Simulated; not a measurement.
# La4Se8, LDA: a self-consistent calculation at fixed positions

Program: an electronic-structure code (development build), plane waves with its own PAW datasets. The cell is a known structure type with other elements put in, at an estimated volume. It was generated, and needn't be a real material.

## Input

Lengths are in Å, energies in eV and positions fractional. Keys for the starting density, mixing and convergence are left out.

```yaml
crystal:
  lattice:
    - [9.181373, 0.0, 0.0]
    - [0.0, 7.738693, 0.0]
    - [0.0, 0.0, 4.546469]
  atoms:
    - { symbol: La, position: [0.125, 0.25, 0.25] }
    - { symbol: La, position: [0.875, 0.75, 0.75] }
    - { symbol: La, position: [0.625, 0.25, 0.75] }
    - { symbol: La, position: [0.375, 0.75, 0.25] }
    - { symbol: Se, position: [0.068, 0.85, 0.25] }
    - { symbol: Se, position: [0.932, 0.15, 0.75] }
    - { symbol: Se, position: [0.568, 0.65, 0.75] }
    - { symbol: Se, position: [0.432, 0.35, 0.25] }
    - { symbol: Se, position: [0.82, 0.465, 0.25] }
    - { symbol: Se, position: [0.18, 0.535, 0.75] }
    - { symbol: Se, position: [0.32, 0.035, 0.75] }
    - { symbol: Se, position: [0.68, 0.965, 0.25] }
kpoints:
  mp_grid: { grid: [2, 3, 4], shift: [0.0, 0.5, 0.5] }
magnetization:
  spin_polarized: false
scf:
  occupations: { method: fermi_dirac }
  lower_state_search: "off"
hamiltonian:
  pseudopotentials: { kind: paw }
  xc: lda
basis:
  ecutwfc: 420
```

## Result

- Free energy: -67389.0872 eV per cell, -5615.7573 eV per atom (its zero depends on the PAW datasets)
- Energy extrapolated to zero smearing: -67388.9092 eV per cell
- Valence electrons: 172
- k-points at the start of the run: 8
- Spin: not polarised

Electrons near each atom are the smooth valence density's integral over a sphere (radii in Å: La 1.40, Se 1.40). The spheres may overlap, only waves up to 11 Å⁻¹ are summed, and the values aren't ionic charges.

| Atom | Electrons |
|---|---|
| La 1 | 8.17 |
| La 2 | 8.17 |
| La 3 | 8.17 |
| La 4 | 8.17 |
| Se 5 | 15.00 |
| Se 6 | 15.00 |
| Se 7 | 15.00 |
| Se 8 | 15.00 |
| Se 9 | 14.90 |
| Se 10 | 14.90 |
| Se 11 | 14.90 |
| Se 12 | 14.90 |

Long-wave Fourier components of the smooth valence density, as its integral over the cell times exp(-iG·r), in electrons:

| h k l | d, Å | Re | Im |
|---|---|---|---|
| 1 1 0 | 5.917 | 6.86 | 0.00 |
| 1 -1 0 | 5.917 | 6.86 | 0.00 |
| 2 0 0 | 4.591 | 1.07 | 0.00 |
| 1 0 1 | 4.074 | 8.20 | 0.00 |
| 1 0 -1 | 4.074 | -8.20 | 0.00 |
| 2 1 0 | 3.948 | 16.2 | 0.00 |
| 2 -1 0 | 3.948 | -16.2 | 0.00 |
| 0 2 0 | 3.869 | 7.10 | 0.00 |
| 1 1 1 | 3.605 | 16.5 | 0.00 |
| 1 1 -1 | 3.605 | -16.5 | 0.00 |
| 1 -1 1 | 3.605 | -16.5 | 0.00 |
| 1 -1 -1 | 3.605 | 16.5 | 0.00 |
| 1 2 0 | 3.566 | 0.48 | 0.00 |
| 1 -2 0 | 3.566 | -0.48 | 0.00 |

This state isn't known to be the ground state.
